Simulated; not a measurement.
# Mn4Ge4HfZr3, PBE: a self-consistent calculation at fixed positions

Program: an electronic-structure code (development build), plane waves with its own PAW datasets. The cell is a crystal's, with a point defect. It was generated, and needn't be a real material.

## Input

Lengths are in Å, energies in eV and positions fractional. Keys for the starting density, mixing and convergence are left out.

```yaml
crystal:
  lattice:
    - [6.574213, -0.003828, -0.00999]
    - [-0.002235, 3.83361, 0.004666]
    - [-0.011556, 0.009244, 7.591547]
  atoms:
    - { symbol: Mn, position: [0.161066, 0.222212, 0.073401] }
    - { symbol: Mn, position: [0.3893, 0.797504, 0.571921] }
    - { symbol: Mn, position: [0.634455, 0.311502, 0.405472] }
    - { symbol: Mn, position: [0.886291, 0.765568, 0.917808] }
    - { symbol: Ge, position: [0.267878, 0.235372, 0.364842] }
    - { symbol: Ge, position: [0.223446, 0.767669, 0.851696] }
    - { symbol: Ge, position: [0.760579, 0.266304, 0.137945] }
    - { symbol: Ge, position: [0.734631, 0.689499, 0.65154] }
    - { symbol: Hf, position: [0.060071, 0.203362, 0.690137] }
    - { symbol: Zr, position: [0.434418, 0.716526, 0.180913] }
    - { symbol: Zr, position: [0.539102, 0.242426, 0.833681] }
    - { symbol: Zr, position: [0.993097, 0.760912, 0.296912] }
kpoints:
  mp_grid: { grid: [3, 5, 3], shift: [0.0, 0.5, 0.5] }
magnetization:
  spin_polarized: false
scf:
  occupations: { method: fermi_dirac }
  lower_state_search: "off"
hamiltonian:
  pseudopotentials: { kind: paw }
  xc: pbe
basis:
  ecutwfc: 420
```

## Result

- Free energy: -61050.1235 eV per cell, -5087.5103 eV per atom (its zero depends on the PAW datasets)
- Energy extrapolated to zero smearing: -61049.8604 eV per cell
- Valence electrons: 178
- k-points at the start of the run: 23
- Spin: not polarised

Electrons near each atom are the smooth valence density's integral over a sphere (radii in Å: Mn 1.40, Ge 1.40, Hf 1.40, Zr 1.40). The spheres may overlap, only waves up to 11 Å⁻¹ are summed, and the values aren't ionic charges.

| Atom | Electrons |
|---|---|
| Mn 1 | 14.89 |
| Mn 2 | 14.76 |
| Mn 3 | 14.81 |
| Mn 4 | 14.88 |
| Ge 5 | 13.68 |
| Ge 6 | 13.80 |
| Ge 7 | 13.48 |
| Ge 8 | 13.50 |
| Hf 9 | 24.16 |
| Zr 10 | 10.29 |
| Zr 11 | 10.16 |
| Zr 12 | 10.19 |

Long-wave Fourier components of the smooth valence density, as its integral over the cell times exp(-iG·r), in electrons:

| h k l | d, Å | Re | Im |
|---|---|---|---|
| 0 0 1 | 7.591 | -1.61 | 12.2 |
| 1 0 0 | 6.574 | 11.2 | -10.9 |
| 1 0 -1 | 4.977 | 13.5 | -12.6 |
| 1 0 1 | 4.962 | 18.8 | 14.8 |
| 0 1 0 | 3.834 | 4.37 | -12.0 |
| 0 0 2 | 3.796 | -14.5 | -6.00 |
| 0 1 1 | 3.425 | -15.4 | 11.2 |
| 0 1 -1 | 3.419 | 20.0 | -4.14 |
| 1 -1 0 | 3.313 | 13.0 | -7.54 |
| 1 1 0 | 3.310 | 4.92 | -21.3 |
| 1 0 -2 | 3.292 | -15.4 | 7.48 |
| 2 0 0 | 3.287 | -12.2 | -11.1 |
| 1 0 2 | 3.283 | -7.03 | -4.21 |
| 1 -1 -1 | 3.041 | 5.89 | -10.4 |

This state isn't known to be the ground state.
